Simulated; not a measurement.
# Cd2Cl4Pd2ScGa, r2SCAN: a self-consistent calculation at fixed positions

Program: an electronic-structure code (development build), plane waves with its own PAW datasets. The cell is a stack of two films. It was generated, and needn't be a real material.

## Input

Lengths are in Å, energies in eV and positions fractional. Keys for the starting density, mixing and convergence are left out.

```yaml
crystal:
  lattice:
    - [4.249986, -0.064169, -0.059764]
    - [-2.06942, -3.638923, 0.033006]
    - [-0.211887, -0.012787, 14.540536]
  atoms:
    - { symbol: Cd, position: [0.503292, 0.667135, 0.15934] }
    - { symbol: Cd, position: [0.939176, 0.395685, 0.4904] }
    - { symbol: Cl, position: [0.228922, 0.135089, 0.097441] }
    - { symbol: Cl, position: [0.556812, 0.717022, 0.413484] }
    - { symbol: Cl, position: [0.905343, 0.396534, 0.251419] }
    - { symbol: Cl, position: [0.257033, 0.105644, 0.591844] }
    - { symbol: Pd, position: [0.059259, 0.726598, 0.883015] }
    - { symbol: Pd, position: [0.535102, 0.481828, 0.750906] }
    - { symbol: Sc, position: [0.416771, 0.429882, 0.92606] }
    - { symbol: Ga, position: [0.770589, 0.093427, 0.798942] }
kpoints:
  mp_grid: { grid: [5, 5, 2], shift: [0.5, 0.5, 0.5] }
magnetization:
  spin_polarized: false
scf:
  occupations: { method: fermi_dirac }
  lower_state_search: "off"
hamiltonian:
  pseudopotentials: { kind: paw }
  xc: r2scan
basis:
  ecutwfc: 500
```

## Result

- Free energy: -40779.6877 eV per cell, -4077.9688 eV per atom (its zero depends on the PAW datasets)
- Energy extrapolated to zero smearing: -40779.6393 eV per cell
- Valence electrons: 128
- k-points at the start of the run: 25
- Spin: not polarised

Electrons near each atom are the smooth valence density's integral over a sphere (radii in Å: Cd 1.40, Cl 1.28, Pd 1.40, Sc 1.40, Ga 1.40). The spheres may overlap, only waves up to 11 Å⁻¹ are summed, and the values aren't ionic charges.

| Atom | Electrons |
|---|---|
| Cd 1 | 18.77 |
| Cd 2 | 18.45 |
| Cl 3 | 6.41 |
| Cl 4 | 6.21 |
| Cl 5 | 6.22 |
| Cl 6 | 6.20 |
| Pd 7 | 17.55 |
| Pd 8 | 17.39 |
| Sc 9 | 9.75 |
| Ga 10 | 12.27 |

Long-wave Fourier components of the smooth valence density, as its integral over the cell times exp(-iG·r), in electrons:

| h k l | d, Å | Re | Im |
|---|---|---|---|
| 0 0 1 | 14.536 | 11.6 | 18.2 |
| 0 0 2 | 7.268 | -7.18 | 11.2 |
| 0 0 3 | 4.845 | -49.7 | -6.22 |
| 1 0 0 | 3.725 | -6.75 | 5.46 |
| 0 1 0 | 3.670 | -30.9 | 2.58 |
| 0 0 4 | 3.634 | 1.91 | 12.2 |
| 1 0 -1 | 3.630 | -10.1 | -13.9 |
| 1 -1 0 | 3.629 | 6.14 | 8.37 |
| 1 0 1 | 3.588 | -17.5 | -6.79 |
| 0 1 1 | 3.560 | 11.8 | 18.8 |
| 0 1 -1 | 3.556 | -5.52 | 15.5 |
| 1 -1 -1 | 3.542 | 0.58 | -8.50 |
| 1 -1 1 | 3.500 | 33.9 | -0.65 |
| 1 0 -2 | 3.348 | 30.4 | -30.9 |

This state isn't known to be the ground state.
